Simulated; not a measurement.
# NbFe2As2, PBEsol: a self-consistent calculation at fixed positions

Program: an electronic-structure code (development build), plane waves with its own PAW datasets. The cell is a known structure type with other elements put in, then strained and with its atoms displaced. It was generated, and needn't be a real material.

## Input

Lengths are in Å, energies in eV and positions fractional. Keys for the starting density, mixing and convergence are left out.

```yaml
crystal:
  lattice:
    - [-2.61352, 2.592277, 0.130716]
    - [-0.092286, 2.803219, 6.173875]
    - [2.604323, 2.583016, 0.054744]
  atoms:
    - { symbol: Nb, position: [0.01781, 0.002218, 0.975588] }
    - { symbol: Fe, position: [0.728402, 0.497592, 0.22105] }
    - { symbol: Fe, position: [0.2527, 0.484681, 0.75269] }
    - { symbol: As, position: [0.628944, 0.71919, 0.635557] }
    - { symbol: As, position: [0.340571, 0.28102, 0.363741] }
kpoints:
  mp_grid: { grid: [5, 3, 5], shift: [0.0, 0.0, 0.0] }
magnetization:
  spin_polarized: false
scf:
  occupations: { method: gaussian, width: 0.0311 }
  lower_state_search: "off"
hamiltonian:
  pseudopotentials: { kind: paw }
  xc: pbesol
basis:
  ecutwfc: 420
```

## Result

- Free energy: -23018.0098 eV per cell, -4603.6020 eV per atom (its zero depends on the PAW datasets)
- Energy extrapolated to zero smearing: -23018.0075 eV per cell
- Valence electrons: 75
- k-points at the start of the run: 38
- Spin: not polarised

Electrons near each atom are the smooth valence density's integral over a sphere (radii in Å: Nb 1.40, Fe 1.40, As 1.40). The spheres may overlap, only waves up to 11 Å⁻¹ are summed, and the values aren't ionic charges.

| Atom | Electrons |
|---|---|
| Nb 1 | 10.89 |
| Fe 2 | 16.43 |
| Fe 3 | 16.41 |
| As 4 | 14.53 |
| As 5 | 14.69 |

Long-wave Fourier components of the smooth valence density, as its integral over the cell times exp(-iG·r), in electrons:

| h k l | d, Å | Re | Im |
|---|---|---|---|
| 0 1 0 | 6.068 | -23.6 | -1.78 |
| 1 1 0 | 3.588 | -5.72 | -2.30 |
| 0 1 1 | 3.540 | -7.26 | 0.88 |
| 0 0 1 | 3.481 | -4.31 | 1.37 |
| 1 0 0 | 3.449 | -7.68 | -2.28 |
| 0 2 0 | 3.034 | 11.1 | 2.40 |
| 1 2 0 | 2.821 | 23.0 | 0.71 |
| 0 2 1 | 2.759 | 23.4 | 0.84 |
| 0 1 -1 | 2.677 | 18.8 | -0.94 |
| 1 -1 0 | 2.628 | 24.3 | 1.02 |
| 1 0 -1 | 2.608 | 2.45 | 0.72 |
| 1 1 1 | 2.583 | 3.20 | -2.17 |
| 1 2 1 | 2.440 | 20.9 | 4.73 |
| 1 1 -1 | 2.422 | 22.2 | -1.00 |

This state isn't known to be the ground state.
